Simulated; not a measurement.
# Ga4Tb2, PBE +U: a self-consistent calculation at fixed positions

Program: an electronic-structure code (development build), plane waves with its own PAW datasets. The cell is a known structure type with other elements put in, at an estimated volume. It was generated, and needn't be a real material.

## Input

Lengths are in Å, energies in eV and positions fractional. Keys for the starting density, mixing and convergence are left out.

```yaml
crystal:
  lattice:
    - [1.97564559, 3.42191899, 0.0]
    - [-1.97564559, 3.42191899, 4.25839751]
    - [3.95129118, 0.0, 4.25839751]
  atoms:
    - { symbol: Ga, position: [0.25, 0.4167, 0.0833] }
    - { symbol: Ga, position: [0.75, 0.9167, 0.5833] }
    - { symbol: Ga, position: [0.24995, 0.08335, 0.41665] }
    - { symbol: Ga, position: [0.74995, 0.58335, 0.91665] }
    - { symbol: Tb, position: [0.0, 0.0, 0.0], spin: 6.0 }
    - { symbol: Tb, position: [0.5, 0.5, 0.5], spin: 6.0 }
kpoints:
  mp_grid: { grid: [5, 4, 4], shift: [0.5, 0.5, 0.5] }
magnetization:
  spin_polarized: true
scf:
  occupations: { method: fermi_dirac }
hamiltonian:
  pseudopotentials: { kind: paw }
  xc: pbe
  hubbard:
    projectors: all-electron-ortho-atomic
    sites: [{ species: Tb, l: f, u: 6.0, j: 0.94 }]
basis:
  ecutwfc: 420
```

## Result

- Free energy: -35021.8552 eV per cell, -5836.9759 eV per atom (its zero depends on the PAW datasets)
- Energy extrapolated to zero smearing: -35021.8148 eV per cell
- Valence electrons: 90
- k-points at the start of the run: 40
- Spin: collinear
- Total spin moment of the cell: about 12.5 μB

Electrons near each atom are the smooth valence density's integral over a sphere (radii in Å: Ga 1.40, Tb 1.40). The spheres may overlap, only waves up to 11 Å⁻¹ are summed, and the values aren't ionic charges. The spin moments are the program's own, from other spheres that don't overlap.

| Atom | Electrons | Spin moment, μB |
|---|---|---|
| Ga 1 | 12.55 | -0.01 |
| Ga 2 | 12.55 | -0.01 |
| Ga 3 | 12.55 | -0.01 |
| Ga 4 | 12.55 | -0.01 |
| Tb 5 | 16.78 | 6.11 |
| Tb 6 | 16.78 | 6.11 |

Long-wave Fourier components of the smooth valence density, as its integral over the cell times exp(-iG·r), in electrons:

| h k l | d, Å | Re | Im |
|---|---|---|---|
| 0 1 1 | 4.258 | -14.0 | 0.00 |
| 1 1 0 | 3.422 | 5.62 | 0.00 |
| 0 1 -1 | 3.422 | 5.60 | 0.01 |
| 1 0 1 | 3.422 | 5.61 | -0.01 |
| 1 0 -1 | 2.667 | 37.7 | 0.00 |
| 1 2 1 | 2.667 | 37.7 | 0.00 |
| 0 0 2 | 2.667 | 37.7 | 0.01 |
| 0 2 0 | 2.667 | 37.7 | -0.01 |
| 1 -1 0 | 2.667 | 37.7 | 0.01 |
| 1 1 2 | 2.667 | 37.7 | 0.01 |
| 0 2 2 | 2.129 | 45.3 | 0.00 |
| 2 1 1 | 1.976 | 42.1 | 0.01 |
| 1 2 -1 | 1.976 | 42.1 | -0.01 |
| 1 -1 2 | 1.976 | 42.1 | 0.02 |

This state isn't known to be the ground state. An open f shell has many self-consistent states, and a run often ends in a higher one.
